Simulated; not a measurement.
# O8Cu4Ag4, PBE +U: a self-consistent calculation at fixed positions

Program: an electronic-structure code (development build), plane waves with its own PAW datasets. The cell matches entry 1509290 of the Crystallography Open Database, at 1.023 times its volume per atom.

## Input

Lengths are in Å, energies in eV and positions fractional. Keys for the starting density, mixing and convergence are left out.

```yaml
crystal:
  lattice:
    - [5.90971959, 0.0, 0.0]
    - [0.0, 5.65451868, 0.0]
    - [-1.90276307, 0.0, 5.81943711]
  atoms:
    - { symbol: O, position: [0.2969, 0.252, 0.3561] }
    - { symbol: O, position: [0.2969, 0.752, 0.3561] }
    - { symbol: O, position: [0.7031, 0.002, 0.1439] }
    - { symbol: O, position: [0.7031, 0.502, 0.1439] }
    - { symbol: O, position: [0.7031, 0.248, 0.6439] }
    - { symbol: O, position: [0.7031, 0.748, 0.6439] }
    - { symbol: O, position: [0.2969, 0.498, 0.8561] }
    - { symbol: O, position: [0.2969, 0.998, 0.8561] }
    - { symbol: Cu, position: [0.5, 0.0, 0.5] }
    - { symbol: Cu, position: [0.5, 0.5, 0.5] }
    - { symbol: Cu, position: [0.5, 0.25, 0.0] }
    - { symbol: Cu, position: [0.5, 0.75, 0.0] }
    - { symbol: Ag, position: [0.0, 0.0, 0.0] }
    - { symbol: Ag, position: [0.0, 0.5, 0.0] }
    - { symbol: Ag, position: [0.0, 0.25, 0.5] }
    - { symbol: Ag, position: [0.0, 0.75, 0.5] }
kpoints:
  mp_grid: { grid: [3, 3, 3], shift: [0.0, 0.0, 0.5] }
magnetization:
  spin_polarized: true
scf:
  occupations: { method: fermi_dirac }
hamiltonian:
  pseudopotentials: { kind: paw }
  xc: pbe
  hubbard:
    projectors: all-electron-ortho-atomic
    sites: [{ species: Cu, l: d, u_eff: 2.49 }]
basis:
  ecutwfc: 420
```

## Result

- Free energy: -61385.3984 eV per cell, -3836.5874 eV per atom (its zero depends on the PAW datasets)
- Energy extrapolated to zero smearing: -61385.3238 eV per cell
- Valence electrons: 200
- k-points at the start of the run: 10
- Spin: collinear, with every site's spin moment under 0.01 μB

Electrons near each atom are the smooth valence density's integral over a sphere (radii in Å: O 0.95, Cu 1.40, Ag 1.40). The spheres may overlap, only waves up to 11 Å⁻¹ are summed, and the values aren't ionic charges.

| Atom | Electrons |
|---|---|
| O 1 | 5.58 |
| O 2 | 5.58 |
| O 3 | 5.58 |
| O 4 | 5.58 |
| O 5 | 5.58 |
| O 6 | 5.58 |
| O 7 | 5.58 |
| O 8 | 5.58 |
| Cu 9 | 19.41 |
| Cu 10 | 19.41 |
| Cu 11 | 19.41 |
| Cu 12 | 19.41 |
| Ag 13 | 17.97 |
| Ag 14 | 17.97 |
| Ag 15 | 17.97 |
| Ag 16 | 17.97 |

Long-wave Fourier components of the smooth valence density, as its integral over the cell times exp(-iG·r), in electrons:

| h k l | d, Å | Re | Im |
|---|---|---|---|
| 1 0 0 | 5.617 | -15.5 | 0.00 |
| 1 0 -2 | 2.991 | -37.3 | 0.00 |
| 0 0 2 | 2.910 | 98.0 | 0.00 |
| 2 0 0 | 2.808 | 75.9 | 0.00 |
| 0 2 1 | 2.543 | 9.98 | 0.00 |
| 0 2 -1 | 2.543 | 9.98 | 0.00 |
| 1 2 0 | 2.525 | 0.74 | 0.00 |
| 1 -2 0 | 2.525 | -0.74 | 0.00 |
| 1 2 -1 | 2.445 | 66.5 | 0.00 |
| 1 -2 -1 | 2.445 | 66.5 | 0.00 |
| 2 0 -2 | 2.434 | 116 | 0.00 |
| 1 0 2 | 2.307 | 17.9 | 0.00 |
| 1 2 1 | 2.207 | 102 | 0.00 |
| 1 -2 1 | 2.207 | 102 | 0.00 |

This state isn't known to be the ground state.
